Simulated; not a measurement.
# Cl4K2Pd, LDA with spin-orbit coupling: a self-consistent calculation at fixed positions

Program: an electronic-structure code (development build), plane waves with its own PAW datasets. The cell matches entry 2107184 of the Crystallography Open Database, at 0.999 times its volume per atom.

## Input

Lengths are in Å, energies in eV and positions fractional. Keys for the starting density, mixing and convergence are left out.

```yaml
crystal:
  lattice:
    - [7.02456562, 0.0, 0.0]
    - [0.0, 7.02456562, 0.0]
    - [0.0, 0.0, 4.07892517]
  atoms:
    - { symbol: Cl, position: [0.23214, 0.23214, 0.0] }
    - { symbol: Cl, position: [0.76786, 0.23214, 0.0] }
    - { symbol: Cl, position: [0.76786, 0.76786, 0.0] }
    - { symbol: Cl, position: [0.23214, 0.76786, 0.0] }
    - { symbol: K, position: [0.0, 0.5, 0.5] }
    - { symbol: K, position: [0.5, 0.0, 0.5] }
    - { symbol: Pd, position: [0.0, 0.0, 0.0], spin: 1, spin_axis: [0.0, 0.0, 1.0] }
kpoints:
  mp_grid: { grid: [3, 3, 5], shift: [0.0, 0.0, 0.0] }
magnetization:
  noncollinear: true
  spin_orbit: true
scf:
  occupations: { method: fermi_dirac }
hamiltonian:
  pseudopotentials: { kind: paw_fr }
  xc: lda
basis:
  ecutwfc: 420
```

## Result

- Free energy: -14024.9828 eV per cell, -2003.5690 eV per atom (its zero depends on the PAW datasets)
- Energy extrapolated to zero smearing: -14024.9825 eV per cell
- Valence electrons: 64
- k-points at the start of the run: 9
- Spin: spinor wavefunctions, with every site's spin moment under 0.01 μB

Electrons near each atom are the smooth valence density's integral over a sphere (radii in Å: Cl 1.28, K 1.40, Pd 1.40). The spheres may overlap, only waves up to 11 Å⁻¹ are summed, and the values aren't ionic charges.

| Atom | Electrons |
|---|---|
| Cl 1 | 6.21 |
| Cl 2 | 6.21 |
| Cl 3 | 6.21 |
| Cl 4 | 6.21 |
| K 5 | 7.82 |
| K 6 | 7.82 |
| Pd 7 | 17.43 |

Long-wave Fourier components of the smooth valence density, as its integral over the cell times exp(-iG·r), in electrons:

| h k l | d, Å | Re | Im |
|---|---|---|---|
| 0 1 0 | 7.025 | 19.2 | 0.00 |
| 1 0 0 | 7.025 | 19.2 | 0.00 |
| 1 1 0 | 4.967 | 1.45 | 0.00 |
| 1 -1 0 | 4.967 | 1.45 | 0.00 |
| 0 0 1 | 4.079 | 20.7 | 0.00 |
| 0 1 1 | 3.527 | 14.8 | 0.00 |
| 0 1 -1 | 3.527 | 14.8 | 0.00 |
| 1 0 1 | 3.527 | 14.8 | 0.00 |
| 1 0 -1 | 3.527 | 14.8 | 0.00 |
| 0 2 0 | 3.512 | 7.77 | 0.00 |
| 2 0 0 | 3.512 | 7.77 | 0.00 |
| 1 1 1 | 3.152 | 22.6 | 0.00 |
| 1 1 -1 | 3.152 | 22.6 | 0.00 |
| 1 -1 1 | 3.152 | 22.6 | 0.00 |

This state isn't known to be the ground state.
